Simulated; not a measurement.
# Rb4Na2As4, a composed functional: a self-consistent calculation at fixed positions

Program: an electronic-structure code (development build), plane waves with its own PAW datasets. The cell is a known structure type with other elements put in, then strained and with its atoms displaced. It was generated, and needn't be a real material.

## Input

Lengths are in Å, energies in eV and positions fractional. Keys for the starting density, mixing and convergence are left out.

```yaml
crystal:
  lattice:
    - [0.001127, 0.003704, 6.639982]
    - [6.998285, -3.694165, 3.319119]
    - [7.001797, 3.702959, -3.316743]
  atoms:
    - { symbol: Rb, position: [0.321658, 0.060844, 0.700429] }
    - { symbol: Rb, position: [0.630444, 0.005312, 0.307242] }
    - { symbol: Rb, position: [0.13146, 0.668955, 0.016899] }
    - { symbol: Rb, position: [0.833073, 0.325086, 0.003731] }
    - { symbol: Na, position: [0.246779, 0.513412, 0.526689] }
    - { symbol: Na, position: [0.744762, 0.491807, 0.473862] }
    - { symbol: As, position: [0.317671, 0.758254, 0.430385] }
    - { symbol: As, position: [0.66636, 0.218694, 0.575405] }
    - { symbol: As, position: [0.192487, 0.400553, 0.787966] }
    - { symbol: As, position: [0.806417, 0.589374, 0.233386] }
kpoints:
  mp_grid: { grid: [4, 3, 3], shift: [0.0, 0.0, 0.5] }
magnetization:
  spin_polarized: false
scf:
  occupations: { method: fermi_dirac }
  lower_state_search: "off"
hamiltonian:
  pseudopotentials: { kind: paw }
  xc: { exchange: r2scan, correlation: pbe }
basis:
  ecutwfc: 500
```

## Result

- Free energy: -35541.2729 eV per cell, -3554.1273 eV per atom (its zero depends on the PAW datasets)
- Energy extrapolated to zero smearing: -35541.0221 eV per cell
- Valence electrons: 114
- k-points at the start of the run: 19
- Spin: not polarised

Electrons near each atom are the smooth valence density's integral over a sphere (radii in Å: Rb 1.40, Na 1.40, As 1.40). The spheres may overlap, only waves up to 11 Å⁻¹ are summed, and the values aren't ionic charges.

| Atom | Electrons |
|---|---|
| Rb 1 | 7.50 |
| Rb 2 | 7.48 |
| Rb 3 | 7.48 |
| Rb 4 | 7.47 |
| Na 5 | 8.84 |
| Na 6 | 8.81 |
| As 7 | 13.87 |
| As 8 | 13.86 |
| As 9 | 13.94 |
| As 10 | 13.93 |

Long-wave Fourier components of the smooth valence density, as its integral over the cell times exp(-iG·r), in electrons:

| h k l | d, Å | Re | Im |
|---|---|---|---|
| 0 1 1 | 7.000 | 27.9 | 0.66 |
| 0 0 1 | 6.546 | -26.5 | -0.63 |
| 0 1 0 | 6.540 | -28.7 | -3.33 |
| 1 1 0 | 6.000 | -2.49 | 3.35 |
| 1 0 -1 | 5.999 | -3.83 | -0.16 |
| 1 0 0 | 4.945 | -2.46 | -0.83 |
| 1 1 -1 | 4.940 | -0.75 | 0.56 |
| 1 1 1 | 4.041 | -28.4 | -2.42 |
| 1 0 -2 | 4.037 | -16.1 | -0.12 |
| 1 -1 -1 | 4.037 | 25.1 | -3.73 |
| 1 2 0 | 4.035 | 17.2 | 5.39 |
| 0 1 2 | 3.950 | -20.9 | 0.20 |
| 0 2 1 | 3.945 | -17.2 | 3.61 |
| 1 2 1 | 3.819 | 0.62 | -4.52 |

This state isn't known to be the ground state.
